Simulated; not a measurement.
# BaGd2CoO5, PBE: a self-consistent calculation at fixed positions

Program: an electronic-structure code (development build), plane waves with its own PAW datasets. The cell matches entry 2002134 of the Crystallography Open Database, at 1.026 times its volume per atom.

## Input

Lengths are in Å, energies in eV and positions fractional. Keys for the starting density, mixing and convergence are left out.

```yaml
crystal:
  lattice:
    - [0.0, 5.910163, 0.0]
    - [3.802272, 0.0, 0.0]
    - [1.901136, 2.955082, -5.859735]
  atoms:
    - { symbol: Ba, position: [0.0, 0.0, 0.0] }
    - { symbol: Gd, position: [0.7033, 0.2033, 0.5934] }
    - { symbol: Gd, position: [0.2967, 0.7967, 0.4066] }
    - { symbol: Co, position: [0.5, 0.5, 0.0] }
    - { symbol: O, position: [0.5, 0.0, 0.0] }
    - { symbol: O, position: [0.109, 0.351, 0.298] }
    - { symbol: O, position: [0.593, 0.351, 0.298] }
    - { symbol: O, position: [0.891, 0.649, 0.702] }
    - { symbol: O, position: [0.407, 0.649, 0.702] }
kpoints:
  mp_grid: { grid: [4, 5, 3], shift: [0.5, 0.5, 0.5] }
magnetization:
  spin_polarized: false
scf:
  occupations: { method: fermi_dirac }
  lower_state_search: "off"
hamiltonian:
  pseudopotentials: { kind: paw }
  xc: pbe
basis:
  ecutwfc: 420
```

## Result

- Free energy: -32573.2482 eV per cell, -3619.2498 eV per atom (its zero depends on the PAW datasets)
- Energy extrapolated to zero smearing: -32572.4033 eV per cell
- Valence electrons: 93
- k-points at the start of the run: 30
- Spin: not polarised

Electrons near each atom are the smooth valence density's integral over a sphere (radii in Å: Ba 1.40, Gd 1.40, Co 1.39, O 0.95). The spheres may overlap, only waves up to 11 Å⁻¹ are summed, and the values aren't ionic charges.

| Atom | Electrons |
|---|---|
| Ba 1 | 7.35 |
| Gd 2 | 15.93 |
| Gd 3 | 15.93 |
| Co 4 | 16.87 |
| O 5 | 5.72 |
| O 6 | 5.61 |
| O 7 | 5.61 |
| O 8 | 5.61 |
| O 9 | 5.61 |

Long-wave Fourier components of the smooth valence density, as its integral over the cell times exp(-iG·r), in electrons:

| h k l | d, Å | Re | Im |
|---|---|---|---|
| 0 0 1 | 5.860 | -3.66 | 0.00 |
| 1 0 0 | 5.277 | -23.1 | 0.00 |
| 1 0 1 | 5.277 | -23.1 | 0.00 |
| 0 1 0 | 3.617 | -8.91 | 0.00 |
| 0 1 1 | 3.617 | -8.91 | 0.00 |
| 1 0 -1 | 3.259 | 4.52 | 0.00 |
| 1 0 2 | 3.259 | 4.52 | 0.00 |
| 1 1 1 | 3.198 | -9.32 | 0.00 |
| 1 -1 0 | 3.198 | -9.32 | 0.00 |
| 2 0 1 | 2.955 | 23.0 | 0.00 |
| 0 0 2 | 2.930 | 13.4 | 0.00 |
| 1 1 0 | 2.807 | 27.1 | 0.00 |
| 1 1 2 | 2.807 | 27.1 | 0.00 |
| 1 -1 1 | 2.807 | 27.1 | 0.00 |

This state isn't known to be the ground state.
